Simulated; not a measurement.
# Pd2YbGe2, a composed functional: a self-consistent calculation at fixed positions

Program: an electronic-structure code (development build), plane waves with its own PAW datasets. The cell is a known structure type with other elements put in, at an estimated volume. It was generated, and needn't be a real material.

## Input

Lengths are in Å, energies in eV and positions fractional. Keys for the starting density, mixing and convergence are left out.

```yaml
crystal:
  lattice:
    - [0.0, 4.129137, 0.0]
    - [4.129137, 0.0, 0.0]
    - [2.064568, 2.064568, -4.974146]
  atoms:
    - { symbol: Pd, position: [0.75, 0.25, 0.5] }
    - { symbol: Pd, position: [0.25, 0.75, 0.5] }
    - { symbol: Yb, position: [0.0, 0.0, 0.0] }
    - { symbol: Ge, position: [0.375, 0.375, 0.25] }
    - { symbol: Ge, position: [0.625, 0.625, 0.75] }
kpoints:
  mp_grid: { grid: [5, 5, 4], shift: [0.5, 0.5, 0.5] }
magnetization:
  spin_polarized: false
scf:
  occupations: { method: fermi_dirac, width: 0.1031 }
  lower_state_search: "off"
hamiltonian:
  pseudopotentials: { kind: paw }
  xc: { exchange: { pbe: 0.49, rpbe: 0.51 }, correlation: lda }
basis:
  ecutwfc: 420
```

## Result

- Free energy: -36609.0715 eV per cell, -7321.8143 eV per atom (its zero depends on the PAW datasets)
- Energy extrapolated to zero smearing: -36608.9904 eV per cell
- Valence electrons: 88
- k-points at the start of the run: 30
- Spin: not polarised

Electrons near each atom are the smooth valence density's integral over a sphere (radii in Å: Pd 1.40, Yb 1.40, Ge 1.40). The spheres may overlap, only waves up to 11 Å⁻¹ are summed, and the values aren't ionic charges.

| Atom | Electrons |
|---|---|
| Pd 1 | 17.74 |
| Pd 2 | 17.74 |
| Yb 3 | 22.12 |
| Ge 4 | 13.50 |
| Ge 5 | 13.50 |

Long-wave Fourier components of the smooth valence density, as its integral over the cell times exp(-iG·r), in electrons:

| h k l | d, Å | Re | Im |
|---|---|---|---|
| 0 0 1 | 4.974 | -10.0 | 0.00 |
| 0 1 1 | 3.814 | 3.10 | 0.00 |
| 1 0 1 | 3.814 | 3.10 | 0.00 |
| 0 1 0 | 3.814 | 3.10 | 0.00 |
| 1 0 0 | 3.814 | 3.10 | 0.00 |
| 1 1 1 | 2.920 | 12.4 | 0.00 |
| 1 -1 0 | 2.920 | 12.4 | 0.00 |
| 0 1 2 | 2.586 | 27.4 | 0.00 |
| 0 1 -1 | 2.586 | 27.4 | 0.00 |
| 1 0 2 | 2.586 | 27.4 | 0.00 |
| 1 0 -1 | 2.586 | 27.4 | 0.00 |
| 1 1 0 | 2.518 | 34.6 | 0.00 |
| 1 1 2 | 2.518 | 34.6 | 0.00 |
| 1 -1 1 | 2.518 | 34.6 | 0.00 |

This state isn't known to be the ground state.
